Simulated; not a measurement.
# Ti2O2, PBE +U: a self-consistent calculation at fixed positions

Program: an electronic-structure code (development build), plane waves with its own PAW datasets. The cell is a known structure type with other elements put in, at an estimated volume. It was generated, and needn't be a real material.

## Input

Lengths are in Å, energies in eV and positions fractional. Keys for the starting density, mixing and convergence are left out.

```yaml
crystal:
  lattice:
    - [4.52424763, 2.26212382, 2.26212382]
    - [2.26212382, 4.52424763, 2.26212382]
    - [2.26212382, 2.26212382, 4.52424763]
  symmetry: { detect: false, time_reversal: true }
  atoms:
    - { symbol: Ti, position: [0.0, 0.0, 0.0], spin: 2.0 }
    - { symbol: Ti, position: [0.5, 0.5, 0.5], spin: -2.0 }
    - { symbol: O, position: [0.25, 0.25, 0.25] }
    - { symbol: O, position: [0.75, 0.75, 0.75] }
kpoints:
  mp_grid: { grid: [7, 7, 7], shift: [0.0, 0.0, 0.0] }
magnetization:
  spin_polarized: true
scf:
  occupations: { method: fermi_dirac }
  lower_state_search: "off"
hamiltonian:
  pseudopotentials: { kind: paw }
  xc: pbe
  hubbard:
    projectors: all-electron-ortho-atomic
    sites: [{ l: d, u_eff: 3.69, site: 0 }, { l: d, u_eff: 3.69, site: 1 }]
basis:
  ecutwfc: 420
```

## Result

- Free energy: -6133.4453 eV per cell, -1533.3613 eV per atom (its zero depends on the PAW datasets)
- Energy extrapolated to zero smearing: -6133.4452 eV per cell
- Valence electrons: 36
- k-points at the start of the run: 172
- Spin: collinear
- Total spin moment of the cell: about 0.0 μB

Electrons near each atom are the smooth valence density's integral over a sphere (radii in Å: Ti 1.40, O 0.95). The spheres may overlap, only waves up to 11 Å⁻¹ are summed, and the values aren't ionic charges. The spin moments are the program's own, from other spheres that don't overlap.

| Atom | Electrons | Spin moment, μB |
|---|---|---|
| Ti 1 | 10.93 | 1.38 |
| Ti 2 | 10.93 | -1.38 |
| O 3 | 5.73 | 0.00 |
| O 4 | 5.73 | 0.00 |

Long-wave Fourier components of the smooth valence density, as its integral over the cell times exp(-iG·r), in electrons:

| h k l | d, Å | Re | Im |
|---|---|---|---|
| 2 2 2 | 2.612 | 4.94 | 0.00 |
| 1 0 1 | 2.612 | 4.93 | 0.00 |
| 0 1 1 | 2.612 | 4.93 | 0.00 |
| 1 1 0 | 2.612 | 5.11 | 0.00 |
| 1 1 2 | 2.262 | 18.5 | 0.00 |
| 2 1 1 | 2.262 | 18.5 | 0.00 |
| 1 2 1 | 2.262 | 18.5 | 0.00 |
| 3 2 3 | 1.600 | 10.8 | 0.00 |
| 2 3 3 | 1.600 | 10.8 | 0.00 |
| 3 3 2 | 1.600 | 11.3 | 0.00 |
| 0 1 -1 | 1.600 | 11.3 | 0.00 |
| 1 0 -1 | 1.600 | 11.3 | 0.00 |
| 1 -1 0 | 1.600 | 10.8 | 0.00 |
| 3 3 4 | 1.364 | 1.76 | 0.00 |

This state isn't known to be the ground state.
